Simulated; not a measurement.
# Ga2Li2Se4, a composed functional: a self-consistent calculation at fixed positions

Program: an electronic-structure code (development build), plane waves with its own PAW datasets. The cell is a known structure type with other elements put in, then strained and with its atoms displaced. It was generated, and needn't be a real material.

## Input

Lengths are in Å, energies in eV and positions fractional. Keys for the starting density, mixing and convergence are left out.

```yaml
crystal:
  lattice:
    - [0.012882, 5.055187, 0.00404]
    - [5.105599, 0.012882, -0.010875]
    - [2.570851, 2.529722, -5.449885]
  atoms:
    - { symbol: Ga, position: [0.987423, 0.99657, 0.002146] }
    - { symbol: Ga, position: [0.75671, 0.229488, 0.501679] }
    - { symbol: Li, position: [0.503437, 0.493305, 0.99455] }
    - { symbol: Li, position: [0.244938, 0.729465, 0.508062] }
    - { symbol: Se, position: [0.247168, 0.234228, 0.51537] }
    - { symbol: Se, position: [0.0058, 0.501493, 0.997864] }
    - { symbol: Se, position: [0.502624, 0.011243, 0.999788] }
    - { symbol: Se, position: [0.739652, 0.727738, 0.507383] }
kpoints:
  mp_grid: { grid: [4, 4, 4], shift: [0.0, 0.5, 0.5] }
magnetization:
  spin_polarized: false
scf:
  occupations: { method: fermi_dirac }
  lower_state_search: "off"
hamiltonian:
  pseudopotentials: { kind: paw }
  xc: { exchange: r2scan, correlation: pbesol }
basis:
  ecutwfc: 500
```

## Result

- Free energy: -29944.4347 eV per cell, -3743.0543 eV per atom (its zero depends on the PAW datasets)
- Energy extrapolated to zero smearing: -29944.4042 eV per cell
- Valence electrons: 96
- k-points at the start of the run: 32
- Spin: not polarised

Electrons near each atom are the smooth valence density's integral over a sphere (radii in Å: Ga 1.40, Li 1.40, Se 1.40). The spheres may overlap, only waves up to 11 Å⁻¹ are summed, and the values aren't ionic charges.

| Atom | Electrons |
|---|---|
| Ga 1 | 11.94 |
| Ga 2 | 11.91 |
| Li 3 | 2.94 |
| Li 4 | 2.93 |
| Se 5 | 15.22 |
| Se 6 | 15.21 |
| Se 7 | 15.22 |
| Se 8 | 15.21 |

Long-wave Fourier components of the smooth valence density, as the integral over the cell of the density times exp(-iG·r), in electrons:

| h k l | d, Å | Re | Im |
|---|---|---|---|
| 0 0 1 | 5.446 | 0.09 | 2.40 |
| 0 1 1 | 4.630 | 8.54 | 7.34 |
| 0 1 0 | 4.615 | 8.92 | -9.09 |
| 1 0 0 | 4.588 | 8.28 | 9.03 |
| 1 0 1 | 4.583 | 9.18 | -7.87 |
| 1 1 1 | 3.601 | -0.11 | 3.61 |
| 1 -1 0 | 3.583 | 0.07 | 0.10 |
| 1 1 2 | 3.007 | -22.0 | 2.31 |
| 1 1 0 | 3.001 | -21.8 | -0.01 |
| 1 -1 -1 | 2.999 | -22.2 | -1.08 |
| 1 -1 1 | 2.988 | -21.9 | 1.24 |
| 0 1 2 | 2.965 | 6.41 | -8.14 |
| 0 1 -1 | 2.953 | 5.97 | 6.69 |
| 1 0 -1 | 2.951 | 6.48 | -6.42 |

This state isn't known to be the ground state.
